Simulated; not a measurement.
# Ti6Si2C4, PBEsol +U: a self-consistent calculation at fixed positions

Program: an electronic-structure code (development build), plane waves with its own PAW datasets. The cell is a slab in vacuum. It was generated, and needn't be a real material.

## Input

Lengths are in Å, energies in eV and positions fractional. Keys for the starting density, mixing and convergence are left out.

```yaml
crystal:
  lattice:
    - [3.06618, 0.0, 0.0]
    - [1.73923, -35.13606, 0.0]
    - [0.0, 0.0, 18.13277325]
  atoms:
    - { symbol: Ti, position: [0.157325, 0.665392, 0.50867639], spin: 1.0 }
    - { symbol: Ti, position: [0.026359, 0.912376, 0.48021669], spin: -1.0 }
    - { symbol: Ti, position: [0.884081, 0.234466, 0.52045199], spin: 1.0 }
    - { symbol: Ti, position: [0.493909, 0.980484, 0.5101999], spin: -1.0 }
    - { symbol: Ti, position: [0.843278, 0.347658, 0.51664067], spin: 1.0 }
    - { symbol: Ti, position: [0.435354, 0.09736, 0.49638834], spin: -1.0 }
    - { symbol: Si, position: [0.091869, 0.786028, 0.492012] }
    - { symbol: Si, position: [0.222249, 0.542528, 0.52969085] }
    - { symbol: C, position: [0.440045, 0.197372, 0.48600849] }
    - { symbol: C, position: [0.766494, 0.448041, 0.48898324] }
    - { symbol: C, position: [0.557623, 0.87868, 0.53123552] }
    - { symbol: C, position: [0.716588, 0.630328, 0.46876448] }
kpoints:
  mp_grid: { grid: [6, 1, 1], shift: [0.0, 0.5, 0.0] }
magnetization:
  spin_polarized: true
scf:
  occupations: { method: fermi_dirac }
hamiltonian:
  pseudopotentials: { kind: paw }
  xc: pbesol
  hubbard:
    projectors: all-electron-ortho-atomic
    sites: [{ species: Ti, l: d, u_eff: 2.63 }]
efield:
  axis: 3
  dipole_correction: true
basis:
  ecutwfc: 420
```

## Result

- Free energy: -17022.6780 eV per cell, -1418.5565 eV per atom (its zero depends on the PAW datasets)
- Energy extrapolated to zero smearing: -17022.5099 eV per cell
- Valence electrons: 96
- k-points at the start of the run: 4
- Spin: collinear
- Total spin moment of the cell: about -4.4 μB

Electrons near each atom are the smooth valence density's integral over a sphere (radii in Å: Ti 1.40, Si 1.40, C 1.06). The spheres may overlap, only waves up to 11 Å⁻¹ are summed, and the values aren't ionic charges. The spin moments are the program's own, from other spheres that don't overlap.

| Atom | Electrons | Spin moment, μB |
|---|---|---|
| Ti 1 | 10.78 | 0.42 |
| Ti 2 | 10.82 | -0.71 |
| Ti 3 | 10.74 | -0.24 |
| Ti 4 | 10.58 | -2.04 |
| Ti 5 | 10.48 | 2.23 |
| Ti 6 | 10.48 | -2.23 |
| Si 7 | 2.53 | 0.38 |
| Si 8 | 2.49 | 0.49 |
| C 9 | 3.38 | 0.35 |
| C 10 | 2.91 | -1.68 |
| C 11 | 3.28 | -0.10 |
| C 12 | 3.37 | -0.40 |

Long-wave Fourier components of the smooth valence density, as its integral over the cell times exp(-iG·r), in electrons:

| h k l | d, Å | Re | Im |
|---|---|---|---|
| 0 1 0 | 35.136 | 14.8 | -4.95 |
| 0 0 1 | 18.133 | -93.6 | 2.24 |
| 0 2 0 | 17.568 | -0.65 | 0.51 |
| 0 1 1 | 16.113 | -12.5 | 4.02 |
| 0 1 -1 | 16.113 | -16.6 | 5.97 |
| 0 2 1 | 12.617 | -0.14 | -1.66 |
| 0 2 -1 | 12.617 | 1.42 | 0.80 |
| 0 3 0 | 11.712 | 15.9 | 16.8 |
| 0 3 1 | 9.838 | -16.7 | -15.2 |
| 0 3 -1 | 9.838 | -14.9 | -17.4 |
| 0 0 2 | 9.066 | 87.0 | -4.17 |
| 0 4 0 | 8.784 | -11.5 | 16.3 |
| 0 1 2 | 8.779 | 10.2 | -3.30 |
| 0 1 -2 | 8.779 | 17.8 | -6.89 |

A later search on this cell and these settings reached a state 6.2 meV per atom lower, so the state above isn't the ground state.
